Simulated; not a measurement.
# Li2B2H8, PBE: a self-consistent calculation at fixed positions

Program: an electronic-structure code (development build), plane waves with its own PAW datasets. The cell is a slab in vacuum. It was generated, and needn't be a real material.

## Input

Lengths are in Å, energies in eV and positions fractional. Keys for the starting density, mixing and convergence are left out.

```yaml
crystal:
  lattice:
    - [8.171466, 0.0, 0.0]
    - [-1.167625, 4.14268, 0.0]
    - [0.0, 0.0, 13.644919]
  atoms:
    - { symbol: Li, position: [0.792874, 0.667275, 0.21961] }
    - { symbol: Li, position: [0.341877, 0.969662, 0.181178] }
    - { symbol: B, position: [0.480591, 0.506182, 0.119451] }
    - { symbol: B, position: [0.997895, 0.781482, 0.069681] }
    - { symbol: H, position: [0.346624, 0.463162, 0.071156] }
    - { symbol: H, position: [0.885231, 0.743689, 0.036668] }
    - { symbol: H, position: [0.536997, 0.354762, 0.089932] }
    - { symbol: H, position: [0.102435, 0.869063, 0.022694] }
    - { symbol: H, position: [0.52671, 0.743916, 0.098138] }
    - { symbol: H, position: [0.014117, 0.993145, 0.121785] }
    - { symbol: H, position: [0.447052, 0.514896, 0.18583] }
    - { symbol: H, position: [0.008401, 0.616756, 0.113971] }
kpoints:
  mp_grid: { grid: [3, 4, 1], shift: [0.0, 0.0, 0.0] }
magnetization:
  spin_polarized: false
scf:
  occupations: { method: fermi_dirac }
  lower_state_search: "off"
hamiltonian:
  pseudopotentials: { kind: paw }
  xc: pbe
basis:
  ecutwfc: 420
```

## Result

- Free energy: -843.2373 eV per cell, -70.2698 eV per atom (its zero depends on the PAW datasets)
- Energy extrapolated to zero smearing: -843.2370 eV per cell
- Valence electrons: 20
- k-points at the start of the run: 7
- Spin: not polarised

Electrons near each atom are the smooth valence density's integral over a sphere (radii in Å: Li 1.40, B 1.15, H 0.66). The spheres may overlap, only waves up to 11 Å⁻¹ are summed, and the values aren't ionic charges.

| Atom | Electrons |
|---|---|
| Li 1 | 2.19 |
| Li 2 | 2.25 |
| B 3 | 4.40 |
| B 4 | 4.42 |
| H 5 | 0.72 |
| H 6 | 0.95 |
| H 7 | 0.96 |
| H 8 | 0.89 |
| H 9 | 0.91 |
| H 10 | 0.82 |
| H 11 | 1.00 |
| H 12 | 1.01 |

Long-wave Fourier components of the smooth valence density, as its integral over the cell times exp(-iG·r), in electrons:

| h k l | d, Å | Re | Im |
|---|---|---|---|
| 0 0 1 | 13.645 | 13.3 | -12.5 |
| 1 0 0 | 7.865 | -0.47 | -0.86 |
| 0 0 2 | 6.822 | 0.95 | -13.7 |
| 1 0 1 | 6.814 | 0.37 | 0.65 |
| 1 0 -1 | 6.814 | 0.92 | -2.88 |
| 1 0 2 | 5.154 | 1.49 | 0.70 |
| 1 0 -2 | 5.154 | 4.06 | -2.32 |
| 0 0 3 | 4.548 | -4.98 | -6.40 |
| 1 -1 0 | 4.160 | 5.49 | -5.81 |
| 0 1 0 | 4.143 | -2.28 | 6.45 |
| 1 -1 1 | 3.979 | 0.25 | -7.19 |
| 1 -1 -1 | 3.979 | 6.96 | -0.39 |
| 0 1 1 | 3.964 | 2.34 | 5.96 |
| 0 1 -1 | 3.964 | -5.07 | 2.59 |

This state isn't known to be the ground state.
